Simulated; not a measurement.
# SrC2Ag2, HSE06: a self-consistent calculation at fixed positions

Program: an electronic-structure code (development build), plane waves with its own PAW datasets. The cell is a known structure type with other elements put in, at an estimated volume. It was generated, and needn't be a real material.

## Input

Lengths are in Å, energies in eV and positions fractional. Keys for the starting density, mixing and convergence are left out.

```yaml
crystal:
  lattice:
    - [0.0, 4.133566, 0.0]
    - [4.133566, 0.0, 0.0]
    - [2.066783, 2.066783, -5.191298]
  atoms:
    - { symbol: Sr, position: [0.0, 0.0, 0.0] }
    - { symbol: C, position: [0.381, 0.381, 0.238] }
    - { symbol: C, position: [0.619, 0.619, 0.762] }
    - { symbol: Ag, position: [0.75, 0.25, 0.5] }
    - { symbol: Ag, position: [0.25, 0.75, 0.5] }
kpoints:
  mp_grid: { grid: [3, 3, 2], shift: [0, 0, 0] }
magnetization:
  spin_polarized: false
scf:
  occupations: { method: fermi_dirac }
hamiltonian:
  pseudopotentials: { kind: paw }
  xc: hse06
basis:
  ecutwfc: 420
```

## Result

The hybrid ran on the mesh above. Its free energy and density were then corrected to a 5×5×4 mesh, by adding the change that a PBE run showed between the two meshes.

- Free energy: -19229.1883 eV per cell, -3845.8377 eV per atom (its zero depends on the PAW datasets)
- Valence electrons: 56
- k-points at the start of the run: 8
- Spin: not polarised

Electrons near each atom are the smooth valence density's integral over a sphere (radii in Å: Sr 1.40, C 1.06, Ag 1.40). The spheres may overlap, only waves up to 11 Å⁻¹ are summed, and the values aren't ionic charges.

| Atom | Electrons |
|---|---|
| Sr 1 | 7.99 |
| C 2 | 3.21 |
| C 3 | 3.21 |
| Ag 4 | 18.12 |
| Ag 5 | 18.12 |

Long-wave Fourier components of the smooth valence density, as its integral over the cell times exp(-iG·r), in electrons:

| h k l | d, Å | Re | Im |
|---|---|---|---|
| 0 0 1 | 5.191 | -24.9 | 0.00 |
| 0 1 0 | 3.840 | 1.68 | 0.00 |
| 0 1 1 | 3.840 | 1.68 | 0.00 |
| 1 0 0 | 3.840 | 1.68 | 0.00 |
| 1 0 1 | 3.840 | 1.68 | 0.00 |
| 1 1 1 | 2.923 | -16.0 | 0.00 |
| 1 -1 0 | 2.923 | -16.0 | 0.00 |
| 0 1 2 | 2.654 | 6.31 | 0.00 |
| 0 1 -1 | 2.654 | 6.31 | 0.00 |
| 1 0 2 | 2.654 | 6.31 | 0.00 |
| 1 0 -1 | 2.654 | 6.31 | 0.00 |
| 0 0 2 | 2.596 | 22.5 | 0.00 |
| 1 1 0 | 2.547 | 26.1 | 0.00 |
| 1 1 2 | 2.547 | 26.1 | 0.00 |

This state isn't known to be the ground state.
